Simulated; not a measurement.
# Al2ZnBr4, PBE: a self-consistent calculation at fixed positions

Program: an electronic-structure code (development build), plane waves with its own PAW datasets. The cell is a known structure type with other elements put in, then strained and with its atoms displaced. It was generated, and needn't be a real material.

## Input

Lengths are in Å, energies in eV and positions fractional. Keys for the starting density, mixing and convergence are left out.

```yaml
crystal:
  lattice:
    - [-0.046704, 5.784152, -0.025719]
    - [5.700041, -0.046704, -0.016448]
    - [2.843419, 2.894917, -5.793565]
  atoms:
    - { symbol: Al, position: [0.498735, 0.50461, 0.994014] }
    - { symbol: Zn, position: [0.007965, 0.002455, 0.995343] }
    - { symbol: Al, position: [0.742497, 0.24779, 0.504502] }
    - { symbol: Br, position: [0.373176, 0.380445, 0.750398] }
    - { symbol: Br, position: [0.632508, 0.122339, 0.252575] }
    - { symbol: Br, position: [0.883809, 0.878632, 0.74662] }
    - { symbol: Br, position: [0.123711, 0.61466, 0.251123] }
kpoints:
  mp_grid: { grid: [4, 4, 3], shift: [0.5, 0.5, 0.0] }
magnetization:
  spin_polarized: false
scf:
  occupations: { method: fermi_dirac }
  lower_state_search: "off"
hamiltonian:
  pseudopotentials: { kind: paw }
  xc: pbe
basis:
  ecutwfc: 420
```

## Result

- Free energy: -15526.0254 eV per cell, -2218.0036 eV per atom (its zero depends on the PAW datasets)
- Energy extrapolated to zero smearing: -15525.9452 eV per cell
- Valence electrons: 46
- k-points at the start of the run: 24
- Spin: not polarised

Electrons near each atom are the smooth valence density's integral over a sphere (radii in Å: Al 1.40, Zn 1.40, Br 1.40). The spheres may overlap, only waves up to 11 Å⁻¹ are summed, and the values aren't ionic charges.

| Atom | Electrons |
|---|---|
| Al 1 | 2.11 |
| Zn 2 | 11.27 |
| Al 3 | 2.13 |
| Br 4 | 6.20 |
| Br 5 | 6.16 |
| Br 6 | 6.17 |
| Br 7 | 6.18 |

Long-wave Fourier components of the smooth valence density, as its integral over the cell times exp(-iG·r), in electrons:

| h k l | d, Å | Re | Im |
|---|---|---|---|
| 0 0 1 | 5.772 | 10.4 | 0.45 |
| 1 0 1 | 5.190 | 9.15 | -2.01 |
| 1 0 0 | 5.152 | 9.05 | 1.06 |
| 0 1 1 | 5.122 | 8.36 | 1.83 |
| 0 1 0 | 5.099 | 8.53 | -1.85 |
| 1 -1 0 | 4.093 | 9.60 | 0.24 |
| 1 1 1 | 4.027 | 9.62 | 0.06 |
| 1 -1 1 | 3.342 | 10.7 | 13.6 |
| 1 -1 -1 | 3.335 | 9.94 | -14.0 |
| 1 1 2 | 3.319 | 10.0 | -13.5 |
| 1 1 0 | 3.286 | 10.3 | 12.7 |
| 1 0 2 | 3.217 | 7.89 | 0.52 |
| 0 1 2 | 3.198 | 8.28 | -0.22 |
| 1 0 -1 | 3.191 | 7.78 | -1.34 |

This state isn't known to be the ground state.
